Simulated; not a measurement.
# I2Cr4S8, r2SCAN: a self-consistent calculation at fixed positions

Program: an electronic-structure code (development build), plane waves with its own PAW datasets. The cell is a known structure type with other elements put in, then strained and with its atoms displaced. It was generated, and needn't be a real material.

## Input

Lengths are in Å, energies in eV and positions fractional. Keys for the starting density, mixing and convergence are left out.

```yaml
crystal:
  lattice:
    - [-0.183556, 5.497844, 5.579938]
    - [5.525268, -0.111083, 5.507465]
    - [5.458932, 5.359035, -0.044747]
  atoms:
    - { symbol: I, position: [0.990545, 0.979226, 0.001596] }
    - { symbol: I, position: [0.226274, 0.240234, 0.252855] }
    - { symbol: Cr, position: [0.600862, 0.653039, 0.637933] }
    - { symbol: Cr, position: [0.11078, 0.6027, 0.630132] }
    - { symbol: Cr, position: [0.621003, 0.631715, 0.12637] }
    - { symbol: Cr, position: [0.639333, 0.128166, 0.641246] }
    - { symbol: S, position: [0.403229, 0.389351, 0.353243] }
    - { symbol: S, position: [0.408032, 0.85445, 0.854091] }
    - { symbol: S, position: [0.391536, 0.376635, 0.848765] }
    - { symbol: S, position: [0.909863, 0.392277, 0.861431] }
    - { symbol: S, position: [0.861498, 0.396222, 0.364076] }
    - { symbol: S, position: [0.851696, 0.873555, 0.889118] }
    - { symbol: S, position: [0.378765, 0.85962, 0.391163] }
    - { symbol: S, position: [0.873317, 0.87472, 0.390492] }
kpoints:
  mp_grid: { grid: [3, 3, 3], shift: [0.5, 0.0, 0.5] }
magnetization:
  spin_polarized: false
scf:
  occupations: { method: fermi_dirac, width: 0.1203 }
  lower_state_search: "off"
hamiltonian:
  pseudopotentials: { kind: paw }
  xc: r2scan
basis:
  ecutwfc: 500
```

## Result

- Free energy: -35822.7038 eV per cell, -2558.7646 eV per atom (its zero depends on the PAW datasets)
- Energy extrapolated to zero smearing: -35822.0577 eV per cell
- Valence electrons: 138
- k-points at the start of the run: 14
- Spin: not polarised

Electrons near each atom are the smooth valence density's integral over a sphere (radii in Å: I 1.40, Cr 1.40, S 1.32). The spheres may overlap, only waves up to 11 Å⁻¹ are summed, and the values aren't ionic charges.

| Atom | Electrons |
|---|---|
| I 1 | 15.17 |
| I 2 | 15.07 |
| Cr 3 | 12.83 |
| Cr 4 | 12.82 |
| Cr 5 | 12.76 |
| Cr 6 | 12.72 |
| S 7 | 5.16 |
| S 8 | 5.25 |
| S 9 | 5.21 |
| S 10 | 5.24 |
| S 11 | 5.26 |
| S 12 | 5.42 |
| S 13 | 5.23 |
| S 14 | 5.23 |

Long-wave Fourier components of the smooth valence density, as its integral over the cell times exp(-iG·r), in electrons:

| h k l | d, Å | Re | Im |
|---|---|---|---|
| 1 0 0 | 6.553 | -2.65 | 5.84 |
| 0 1 0 | 6.441 | -3.58 | 7.25 |
| 0 0 1 | 6.337 | -2.44 | 5.56 |
| 1 1 1 | 6.271 | -6.99 | -2.67 |
| 0 1 1 | 5.579 | -0.40 | 1.33 |
| 1 1 0 | 5.565 | -2.66 | -0.67 |
| 1 0 1 | 5.480 | -0.85 | -0.91 |
| 1 -1 0 | 4.000 | 23.9 | 6.98 |
| 1 0 -1 | 3.982 | 23.7 | 4.52 |
| 2 1 1 | 3.913 | 22.8 | -1.64 |
| 1 2 1 | 3.900 | 23.2 | 16.8 |
| 0 1 -1 | 3.896 | 23.6 | 2.00 |
| 1 1 2 | 3.824 | 22.8 | 4.81 |
| 1 -1 -1 | 3.422 | 28.9 | 24.6 |

This state isn't known to be the ground state.
